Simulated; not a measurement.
# KCs2F6Mo, a composed functional: a self-consistent calculation at fixed positions

Program: an electronic-structure code (development build), plane waves with its own PAW datasets. The cell is disordered. It was generated, and needn't be a real material.

## Input

Lengths are in Å, energies in eV and positions fractional. Keys for the starting density, mixing and convergence are left out.

```yaml
crystal:
  lattice:
    - [6.804388, 0.513366, 0.564277]
    - [-0.217882, 5.807147, -1.096562]
    - [0.394872, 0.93742, 5.517295]
  atoms:
    - { symbol: K, position: [0.135866, 0.608543, 0.289218] }
    - { symbol: Cs, position: [0.278176, 0.097529, 0.885047] }
    - { symbol: Cs, position: [0.824321, 0.118018, 0.516426] }
    - { symbol: F, position: [0.858693, 0.207146, 0.012172] }
    - { symbol: F, position: [0.43684, 0.650602, 0.579117] }
    - { symbol: F, position: [0.049929, 0.704075, 0.77605] }
    - { symbol: F, position: [0.565824, 0.846801, 0.105281] }
    - { symbol: F, position: [0.971459, 0.439084, 0.8712] }
    - { symbol: F, position: [0.757881, 0.627022, 0.487603] }
    - { symbol: Mo, position: [0.593603, 0.456948, 0.143529] }
kpoints:
  mp_grid: { grid: [3, 3, 3], shift: [0.0, 0.0, 0.5] }
magnetization:
  spin_polarized: false
scf:
  occupations: { method: gaussian, width: 0.0753 }
  lower_state_search: "off"
hamiltonian:
  pseudopotentials: { kind: paw }
  xc:
    exchange: { pbe: { weight: 1.0, kappa: 1.067, mu: 0.1273 } }
    correlation: { pbe: { weight: 1.0, beta: 0.0636 } }
basis:
  ecutwfc: 420
```

## Result

- Free energy: -22366.8120 eV per cell, -2236.6812 eV per atom (its zero depends on the PAW datasets)
- Energy extrapolated to zero smearing: -22366.7750 eV per cell
- Valence electrons: 83
- k-points at the start of the run: 14
- Spin: not polarised

Electrons near each atom are the smooth valence density's integral over a sphere (radii in Å: K 1.40, Cs 1.40, F 0.96, Mo 1.40). The spheres may overlap, only waves up to 11 Å⁻¹ are summed, and the values aren't ionic charges.

| Atom | Electrons |
|---|---|
| K 1 | 7.85 |
| Cs 2 | 6.69 |
| Cs 3 | 6.70 |
| F 4 | 6.64 |
| F 5 | 6.57 |
| F 6 | 6.58 |
| F 7 | 6.59 |
| F 8 | 6.59 |
| F 9 | 6.59 |
| Mo 10 | 11.99 |

Long-wave Fourier components of the smooth valence density, as its integral over the cell times exp(-iG·r), in electrons:

| h k l | d, Å | Re | Im |
|---|---|---|---|
| 1 0 0 | 6.753 | 2.01 | 11.5 |
| 0 1 0 | 5.911 | -18.0 | 6.96 |
| 0 0 1 | 5.533 | 8.54 | -1.73 |
| 1 0 1 | 4.672 | 7.53 | 12.3 |
| 1 1 0 | 4.505 | 6.53 | -8.74 |
| 1 -1 0 | 4.392 | -7.82 | 2.85 |
| 0 1 -1 | 4.090 | 2.56 | -18.5 |
| 0 1 1 | 3.990 | 2.94 | -7.46 |
| 1 0 -1 | 3.972 | -6.33 | -12.8 |
| 1 -1 1 | 3.671 | -4.08 | -6.70 |
| 1 1 1 | 3.659 | -2.06 | -12.0 |
| 2 0 0 | 3.376 | 7.84 | -4.01 |
| 1 1 -1 | 3.348 | -3.01 | -0.07 |
| 1 -1 -1 | 3.248 | -8.94 | 2.68 |

This state isn't known to be the ground state.
